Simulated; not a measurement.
# Li2PF8Hf, a composed functional: a self-consistent calculation at fixed positions

Program: an electronic-structure code (development build), plane waves with its own PAW datasets. The cell is a slab in vacuum. It was generated, and needn't be a real material.

## Input

Lengths are in Å, energies in eV and positions fractional. Keys for the starting density, mixing and convergence are left out.

```yaml
crystal:
  lattice:
    - [9.15207, 0.0, 0.0]
    - [1.357218, 4.70953, 0.0]
    - [0.0, 0.0, 19.43767021]
  atoms:
    - { symbol: Li, position: [0.029197, 0.48235, 0.43729521] }
    - { symbol: P, position: [0.258992, 0.853901, 0.51729323] }
    - { symbol: F, position: [0.208623, 0.545457, 0.45037411] }
    - { symbol: F, position: [0.054583, 0.186819, 0.5073086] }
    - { symbol: F, position: [0.394163, 0.15309, 0.50571952] }
    - { symbol: F, position: [0.910642, 0.825491, 0.45905496] }
    - { symbol: F, position: [0.740686, 0.835196, 0.55133193] }
    - { symbol: F, position: [0.776998, 0.318391, 0.46881764] }
    - { symbol: F, position: [0.471382, 0.559323, 0.46602577] }
    - { symbol: F, position: [0.066839, 0.77052, 0.56270479] }
    - { symbol: Hf, position: [0.887334, 0.026816, 0.55200522] }
    - { symbol: Li, position: [0.645715, 0.667018, 0.48000392] }
kpoints:
  mp_grid: { grid: [2, 4, 1], shift: [0.0, 0.0, 0.0] }
magnetization:
  spin_polarized: false
scf:
  occupations: { method: cold, width: 0.0155 }
  lower_state_search: "off"
hamiltonian:
  pseudopotentials: { kind: paw }
  xc:
    exchange: { pbe: { weight: 1.0, kappa: 0.778, mu: 0.2146 } }
    correlation: pbe
efield:
  axis: 3
  dipole_correction: true
  amplitude: -0.273
basis:
  ecutwfc: 420
```

## Result

- Free energy: -23342.8709 eV per cell, -1945.2392 eV per atom (its zero depends on the PAW datasets)
- Energy extrapolated to zero smearing: -23342.8702 eV per cell
- Valence electrons: 93
- k-points at the start of the run: 6
- Spin: not polarised

Electrons near each atom are the smooth valence density's integral over a sphere (radii in Å: Li 1.40, P 1.39, F 0.96, Hf 1.40). The spheres may overlap, only waves up to 11 Å⁻¹ are summed, and the values aren't ionic charges.

| Atom | Electrons |
|---|---|
| Li 1 | 3.84 |
| P 2 | 3.81 |
| F 3 | 6.62 |
| F 4 | 6.73 |
| F 5 | 6.54 |
| F 6 | 6.74 |
| F 7 | 6.81 |
| F 8 | 6.69 |
| F 9 | 6.59 |
| F 10 | 6.87 |
| Hf 11 | 24.83 |
| Li 12 | 3.62 |

Long-wave Fourier components of the smooth valence density, as its integral over the cell times exp(-iG·r), in electrons:

| h k l | d, Å | Re | Im |
|---|---|---|---|
| 0 0 1 | 19.438 | -88.7 | 5.91 |
| 0 0 2 | 9.719 | 76.7 | -10.4 |
| 1 0 0 | 8.794 | 27.7 | 13.1 |
| 1 0 1 | 8.012 | -31.1 | -5.61 |
| 1 0 -1 | 8.012 | -20.4 | -18.9 |
| 1 0 2 | 6.521 | 30.0 | -2.32 |
| 1 0 -2 | 6.521 | 10.6 | 21.8 |
| 0 0 3 | 6.479 | -59.3 | 12.5 |
| 1 0 3 | 5.216 | -24.8 | 9.43 |
| 1 0 -3 | 5.216 | -0.06 | -21.8 |
| 0 0 4 | 4.859 | 39.2 | -12.1 |
| 1 1 0 | 4.733 | 20.6 | 19.1 |
| 0 1 0 | 4.710 | 17.7 | 5.15 |
| 1 1 1 | 4.598 | -22.9 | -13.6 |

This state isn't known to be the ground state.
